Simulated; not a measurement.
# Sn2Li2Mg2Pd2, a composed functional: a self-consistent calculation at fixed positions

Program: an electronic-structure code (development build), plane waves with its own PAW datasets. The cell is strained, with displaced atoms. It was generated, and needn't be a real material.

## Input

Lengths are in Å, energies in eV and positions fractional. Keys for the starting density, mixing and convergence are left out.

```yaml
crystal:
  lattice:
    - [-2.894101, 6.366269, 3.113355]
    - [3.219321, 0.066169, 3.306237]
    - [3.140506, 3.233844, 0.144985]
  atoms:
    - { symbol: Sn, position: [0.005152, 0.007028, 0.018728] }
    - { symbol: Sn, position: [0.510136, 0.498409, 0.009518] }
    - { symbol: Li, position: [0.397953, 0.125272, 0.73437] }
    - { symbol: Li, position: [0.866274, 0.598303, 0.765933] }
    - { symbol: Mg, position: [0.234869, 0.76138, 0.50691] }
    - { symbol: Mg, position: [0.765185, 0.23621, 0.504717] }
    - { symbol: Pd, position: [0.146729, 0.374603, 0.243497] }
    - { symbol: Pd, position: [0.628474, 0.874497, 0.237839] }
kpoints:
  mp_grid: { grid: [3, 5, 5], shift: [0.0, 0.0, 0.5] }
magnetization:
  spin_polarized: false
scf:
  occupations: { method: fermi_dirac, width: 0.0327 }
  lower_state_search: "off"
hamiltonian:
  pseudopotentials: { kind: paw }
  xc:
    exchange: { pbe: { weight: 1.0, kappa: 0.981, mu: 0.1409 } }
    correlation: lyp
basis:
  ecutwfc: 420
```

## Result

- Free energy: -29965.6228 eV per cell, -3745.7028 eV per atom (its zero depends on the PAW datasets)
- Energy extrapolated to zero smearing: -29965.6191 eV per cell
- Valence electrons: 90
- k-points at the start of the run: 38
- Spin: not polarised

Electrons near each atom are the smooth valence density's integral over a sphere (radii in Å: Sn 1.40, Li 1.40, Mg 1.40, Pd 1.40). The spheres may overlap, only waves up to 11 Å⁻¹ are summed, and the values aren't ionic charges.

| Atom | Electrons |
|---|---|
| Sn 1 | 12.48 |
| Sn 2 | 12.52 |
| Li 3 | 2.97 |
| Li 4 | 3.06 |
| Mg 5 | 9.14 |
| Mg 6 | 9.14 |
| Pd 7 | 17.53 |
| Pd 8 | 17.49 |

Long-wave Fourier components of the smooth valence density, as the integral over the cell of the density times exp(-iG·r), in electrons:

| h k l | d, Å | Re | Im |
|---|---|---|---|
| 1 0 0 | 7.071 | -0.04 | -0.46 |
| 0 1 0 | 3.884 | 1.01 | -0.81 |
| 0 1 1 | 3.860 | -1.19 | -0.65 |
| 1 0 1 | 3.821 | -2.86 | 1.29 |
| 1 1 1 | 3.791 | 4.27 | 20.4 |
| 1 -1 0 | 3.687 | 5.54 | 22.1 |
| 0 0 1 | 3.564 | 4.93 | -23.3 |
| 2 0 0 | 3.536 | -0.22 | -23.5 |
| 2 0 1 | 3.191 | 3.29 | -0.97 |
| 1 1 0 | 3.178 | 3.60 | 0.70 |
| 1 -1 -1 | 3.091 | 3.46 | 5.24 |
| 2 1 1 | 2.987 | 0.91 | -2.23 |
| 2 -1 0 | 2.877 | -1.79 | -0.90 |
| 1 0 -1 | 2.784 | -0.38 | 0.46 |

This state isn't known to be the ground state.
